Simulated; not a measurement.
# Pb2Ga4N8, r2SCAN: a self-consistent calculation at fixed positions

Program: an electronic-structure code (development build), plane waves with its own PAW datasets. The cell is a known structure type with other elements put in, at an estimated volume, with no exact symmetry. It was generated, and needn't be a real material.

## Input

Lengths are in Å, energies in eV and positions fractional. Keys for the starting density, mixing and convergence are left out.

```yaml
crystal:
  lattice:
    - [2.898534, 0.0, 4.632192]
    - [0.0, 8.699386, 0.0]
    - [-2.566608, 0.0, 4.632192]
  atoms:
    - { symbol: Pb, position: [0.0599, 0.25, 0.9703] }
    - { symbol: Pb, position: [0.947, 0.7501, 0.027] }
    - { symbol: Ga, position: [0.3488, 0.0535, 0.3639] }
    - { symbol: Ga, position: [0.6585, 0.9486, 0.7095] }
    - { symbol: Ga, position: [0.6576, 0.5523, 0.7098] }
    - { symbol: Ga, position: [0.3478, 0.4476, 0.364] }
    - { symbol: "N", position: [0.3684, 0.0607, 0.0031] }
    - { symbol: "N", position: [0.3668, 0.4426, 0.9999] }
    - { symbol: "N", position: [0.0042, 0.9985, 0.6711] }
    - { symbol: "N", position: [0.001, 0.5028, 0.6714] }
    - { symbol: "N", position: [0.6349, 0.8408, 0.3663] }
    - { symbol: "N", position: [0.6399, 0.5608, 0.3643] }
    - { symbol: "N", position: [0.6242, 0.7523, 0.8641] }
    - { symbol: "N", position: [0.3868, 0.2494, 0.4838] }
kpoints:
  mp_grid: { grid: [4, 2, 4], shift: [0.5, 0.5, 0.0] }
magnetization:
  spin_polarized: false
scf:
  occupations: { method: fermi_dirac, width: 0.11 }
  lower_state_search: "off"
hamiltonian:
  pseudopotentials: { kind: paw }
  xc: r2scan
basis:
  ecutwfc: 500
```

## Result

- Free energy: -42067.5291 eV per cell, -3004.8235 eV per atom (its zero depends on the PAW datasets)
- Energy extrapolated to zero smearing: -42067.3013 eV per cell
- Valence electrons: 120
- k-points at the start of the run: 16
- Spin: not polarised

Electrons near each atom are the smooth valence density's integral over a sphere (radii in Å: Pb 1.40, Ga 1.40, N 1.02). The spheres may overlap, only waves up to 11 Å⁻¹ are summed, and the values aren't ionic charges.

| Atom | Electrons |
|---|---|
| Pb 1 | 11.85 |
| Pb 2 | 12.13 |
| Ga 3 | 12.92 |
| Ga 4 | 13.07 |
| Ga 5 | 13.38 |
| Ga 6 | 13.29 |
| N 7 | 4.80 |
| N 8 | 4.78 |
| N 9 | 4.78 |
| N 10 | 4.76 |
| N 11 | 4.68 |
| N 12 | 4.74 |
| N 13 | 4.78 |
| N 14 | 4.81 |

Long-wave Fourier components of the smooth valence density, as its integral over the cell times exp(-iG·r), in electrons:

| h k l | d, Å | Re | Im |
|---|---|---|---|
| 0 1 0 | 8.699 | -1.85 | 2.30 |
| 1 0 0 | 4.780 | -14.1 | 0.18 |
| 0 0 1 | 4.633 | -1.79 | 8.77 |
| 1 0 1 | 4.632 | -1.95 | 8.80 |
| 0 2 0 | 4.350 | 21.1 | 0.59 |
| 1 1 0 | 4.189 | -28.6 | -1.68 |
| 1 -1 0 | 4.189 | 30.5 | -0.75 |
| 0 1 1 | 4.089 | -7.02 | 4.46 |
| 0 1 -1 | 4.089 | 9.09 | 1.98 |
| 1 1 1 | 4.089 | 7.46 | -2.60 |
| 1 -1 1 | 4.089 | -10.8 | 3.08 |
| 1 2 0 | 3.217 | -23.8 | -3.01 |
| 1 -2 0 | 3.217 | -22.4 | -2.16 |
| 0 2 1 | 3.171 | -25.7 | 5.78 |

This state isn't known to be the ground state.
